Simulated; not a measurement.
# O4Ni2Na2, PBE: a self-consistent calculation at fixed positions

Program: an electronic-structure code (development build), plane waves with its own PAW datasets. The cell is strained, with displaced atoms. It was generated, and needn't be a real material.

## Input

Lengths are in Å, energies in eV and positions fractional. Keys for the starting density, mixing and convergence are left out.

```yaml
crystal:
  lattice:
    - [2.780843, 4.330059, -0.039245]
    - [2.714512, -1.402147, 0.030799]
    - [-0.767572, -1.377137, -5.123921]
  atoms:
    - { symbol: O, position: [0.230782, 0.555902, 0.20513] }
    - { symbol: O, position: [0.754702, 0.024746, 0.196842] }
    - { symbol: O, position: [0.272813, 0.988991, 0.806813] }
    - { symbol: O, position: [0.75372, 0.501625, 0.786444] }
    - { symbol: Ni, position: [0.998134, 0.998203, 0.997094], spin: 2.0 }
    - { symbol: Ni, position: [0.494994, 0.500366, 0.993297], spin: 2.0 }
    - { symbol: Na, position: [0.981589, 0.492943, 0.491142] }
    - { symbol: Na, position: [0.496539, 0.005347, 0.486752] }
kpoints:
  mp_grid: { grid: [4, 6, 4], shift: [0.0, 0.0, 0.5] }
magnetization:
  spin_polarized: true
scf:
  occupations: { method: gaussian, width: 0.2136 }
hamiltonian:
  pseudopotentials: { kind: paw }
  xc: pbe
basis:
  ecutwfc: 420
```

## Result

- Free energy: -16920.8132 eV per cell, -2115.1017 eV per atom (its zero depends on the PAW datasets)
- Energy extrapolated to zero smearing: -16920.7960 eV per cell
- Valence electrons: 78
- k-points at the start of the run: 48
- Spin: collinear
- Total spin moment of the cell: about 2.0 μB

Electrons near each atom are the smooth valence density's integral over a sphere (radii in Å: O 0.95, Ni 1.38, Na 1.40). The spheres may overlap, only waves up to 11 Å⁻¹ are summed, and the values aren't ionic charges. The spin moments are the program's own, from other spheres that don't overlap.

| Atom | Electrons | Spin moment, μB |
|---|---|---|
| O 1 | 5.64 | 0.12 |
| O 2 | 5.65 | 0.09 |
| O 3 | 5.64 | 0.10 |
| O 4 | 5.62 | 0.13 |
| Ni 5 | 18.23 | 0.69 |
| Ni 6 | 18.07 | 0.75 |
| Na 7 | 8.67 | 0.00 |
| Na 8 | 8.64 | 0.00 |

Long-wave Fourier components of the smooth valence density, as its integral over the cell times exp(-iG·r), in electrons:

| h k l | d, Å | Re | Im |
|---|---|---|---|
| 0 0 1 | 5.136 | 22.8 | -0.11 |
| 1 0 0 | 4.910 | 0.12 | 0.52 |
| 1 0 -1 | 4.199 | 0.30 | 0.14 |
| 1 0 1 | 3.130 | -0.19 | -2.53 |
| 0 1 0 | 3.042 | 0.19 | 0.88 |
| 1 1 0 | 2.700 | 14.1 | -0.46 |
| 0 1 1 | 2.627 | 1.16 | 0.18 |
| 0 1 -1 | 2.608 | 0.35 | 1.69 |
| 1 0 -2 | 2.601 | -1.27 | 1.53 |
| 0 0 2 | 2.568 | 23.9 | 2.98 |
| 1 1 -1 | 2.552 | 22.5 | 2.00 |
| 2 0 -1 | 2.512 | 9.71 | -0.31 |
| 1 -1 0 | 2.485 | 9.04 | -0.70 |
| 2 0 0 | 2.455 | 21.1 | 3.28 |

This state isn't known to be the ground state.
